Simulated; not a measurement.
# Cl4Hg6S4, PBE: a self-consistent calculation at fixed positions

Program: an electronic-structure code (development build), plane waves with its own PAW datasets. The cell is a crystal's, with a point defect. It was generated, and needn't be a real material.

## Input

Lengths are in Å, energies in eV and positions fractional. Keys for the starting density, mixing and convergence are left out.

```yaml
crystal:
  lattice:
    - [-4.588547, 4.566851, 4.582869]
    - [4.609367, -4.598767, 4.635604]
    - [4.557458, 4.567677, -4.614784]
  atoms:
    - { symbol: Cl, position: [0.051524, 0.035229, 0.050508] }
    - { symbol: Cl, position: [0.508546, 0.037767, 0.458347] }
    - { symbol: Cl, position: [0.458489, 0.505872, 0.005145] }
    - { symbol: Cl, position: [0.015163, 0.465875, 0.502305] }
    - { symbol: Hg, position: [0.514708, 0.533205, 0.530094] }
    - { symbol: S, position: [0.518962, 0.027167, 0.96492] }
    - { symbol: S, position: [0.966281, 0.477841, 0.977045] }
    - { symbol: S, position: [0.975012, 0.961133, 0.484137] }
    - { symbol: Hg, position: [0.249188, 0.496872, 0.333855] }
    - { symbol: Hg, position: [0.800194, 0.951134, 0.206911] }
    - { symbol: S, position: [0.308946, 0.28321, 0.563312] }
    - { symbol: Hg, position: [0.182484, 0.747318, 0.953384] }
    - { symbol: Hg, position: [0.573945, 0.307711, 0.239596] }
    - { symbol: Hg, position: [0.996214, 0.187197, 0.752864] }
kpoints:
  mp_grid: { grid: [3, 3, 3], shift: [0.5, 0.0, 0.5] }
magnetization:
  spin_polarized: false
scf:
  occupations: { method: fermi_dirac }
  lower_state_search: "off"
hamiltonian:
  pseudopotentials: { kind: paw }
  xc: pbe
basis:
  ecutwfc: 420
```

## Result

- Free energy: -90800.4460 eV per cell, -6485.7461 eV per atom (its zero depends on the PAW datasets)
- Energy extrapolated to zero smearing: -90800.3672 eV per cell
- Valence electrons: 172
- k-points at the start of the run: 14
- Spin: not polarised

Electrons near each atom are the smooth valence density's integral over a sphere (radii in Å: Cl 1.28, Hg 1.40, S 1.32). The spheres may overlap, only waves up to 11 Å⁻¹ are summed, and the values aren't ionic charges.

| Atom | Electrons |
|---|---|
| Cl 1 | 6.17 |
| Cl 2 | 6.08 |
| Cl 3 | 6.11 |
| Cl 4 | 6.16 |
| Hg 5 | 19.52 |
| S 6 | 5.18 |
| S 7 | 5.18 |
| S 8 | 5.66 |
| Hg 9 | 19.31 |
| Hg 10 | 18.68 |
| S 11 | 5.14 |
| Hg 12 | 18.46 |
| Hg 13 | 18.57 |
| Hg 14 | 18.66 |

Long-wave Fourier components of the smooth valence density, as its integral over the cell times exp(-iG·r), in electrons:

| h k l | d, Å | Re | Im |
|---|---|---|---|
| 0 1 0 | 6.515 | -14.3 | -15.7 |
| 0 1 -1 | 6.511 | 25.2 | 12.1 |
| 1 -1 0 | 6.492 | 16.4 | 26.1 |
| 1 0 -1 | 6.485 | 7.39 | -26.7 |
| 1 0 0 | 6.466 | -0.18 | -13.1 |
| 0 0 1 | 6.449 | -3.03 | -24.3 |
| 1 1 -1 | 4.609 | -41.3 | 3.07 |
| 1 -1 -1 | 4.583 | -20.4 | -8.42 |
| 1 -1 1 | 4.567 | -26.4 | -16.4 |
| 0 2 -1 | 3.773 | -53.4 | 30.3 |
| 1 -2 0 | 3.762 | -1.50 | 13.1 |
| 1 -2 1 | 3.757 | -5.59 | -12.6 |
| 1 1 -2 | 3.753 | 10.9 | -9.09 |
| 1 1 0 | 3.747 | 36.5 | 30.1 |

This state isn't known to be the ground state.
